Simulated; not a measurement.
# Ag2O4Cu2, LDA: a self-consistent calculation at fixed positions

Program: an electronic-structure code (development build), plane waves with its own PAW datasets. The cell matches entry 3000420 of the Crystallography Open Database, at 0.971 times its volume per atom.

## Input

Lengths are in Å, energies in eV and positions fractional. Keys for the starting density, mixing and convergence are left out.

```yaml
crystal:
  lattice:
    - [1.50458427, 0.86866956, 6.1356403]
    - [-3.00916854, 1.73733912, 12.2712806]
    - [0.0, -1.73734902, 6.1356403]
  atoms:
    - { symbol: Ag, position: [0.0, 0.0, 0.0] }
    - { symbol: Ag, position: [0.0, 0.5, 0.0] }
    - { symbol: O, position: [0.1112, 0.0556, 0.1112] }
    - { symbol: O, position: [0.1112, 0.5556, 0.1112] }
    - { symbol: O, position: [0.8888, 0.4444, 0.8888] }
    - { symbol: O, position: [0.8888, 0.9444, 0.8888] }
    - { symbol: Cu, position: [0.5, 0.25, 0.5] }
    - { symbol: Cu, position: [0.5, 0.75, 0.5] }
kpoints:
  mp_grid: { grid: [7, 4, 7], shift: [0.5, 0.0, 0.5] }
magnetization:
  spin_polarized: true
scf:
  occupations: { method: fermi_dirac }
hamiltonian:
  pseudopotentials: { kind: paw }
  xc: lda
basis:
  ecutwfc: 420
```

## Result

- Free energy: -30241.2996 eV per cell, -3780.1624 eV per atom (its zero depends on the PAW datasets)
- Energy extrapolated to zero smearing: -30241.1811 eV per cell
- Valence electrons: 100
- k-points at the start of the run: 60
- Spin: collinear, with every site's spin moment under 0.01 μB

Electrons near each atom are the smooth valence density's integral over a sphere (radii in Å: Ag 1.40, O 0.95, Cu 1.40). The spheres may overlap, only waves up to 11 Å⁻¹ are summed, and the values aren't ionic charges.

| Atom | Electrons |
|---|---|
| Ag 1 | 18.15 |
| Ag 2 | 18.15 |
| O 3 | 5.56 |
| O 4 | 5.56 |
| O 5 | 5.56 |
| O 6 | 5.56 |
| Cu 7 | 19.09 |
| Cu 8 | 19.09 |

Long-wave Fourier components of the smooth valence density, as the integral over the cell of the density times exp(-iG·r), in electrons:

| h k l | d, Å | Re | Im |
|---|---|---|---|
| 1 2 1 | 6.136 | -12.4 | 0.00 |
| 2 4 2 | 3.068 | 45.8 | 0.00 |
| 0 0 1 | 2.580 | 7.38 | 0.00 |
| 1 0 0 | 2.580 | 7.38 | 0.00 |
| 0 2 0 | 2.580 | 7.38 | 0.00 |
| 0 2 1 | 2.507 | 50.6 | 0.00 |
| 1 2 0 | 2.507 | 50.6 | 0.00 |
| 1 0 1 | 2.507 | 50.6 | 0.00 |
| 1 2 2 | 2.268 | 31.3 | 0.00 |
| 2 2 1 | 2.268 | 31.3 | 0.00 |
| 1 4 1 | 2.268 | 31.3 | 0.00 |
| 1 4 2 | 2.127 | -17.6 | 0.00 |
| 2 4 1 | 2.127 | -17.6 | 0.00 |
| 2 2 2 | 2.127 | -17.6 | 0.00 |

This state isn't known to be the ground state.
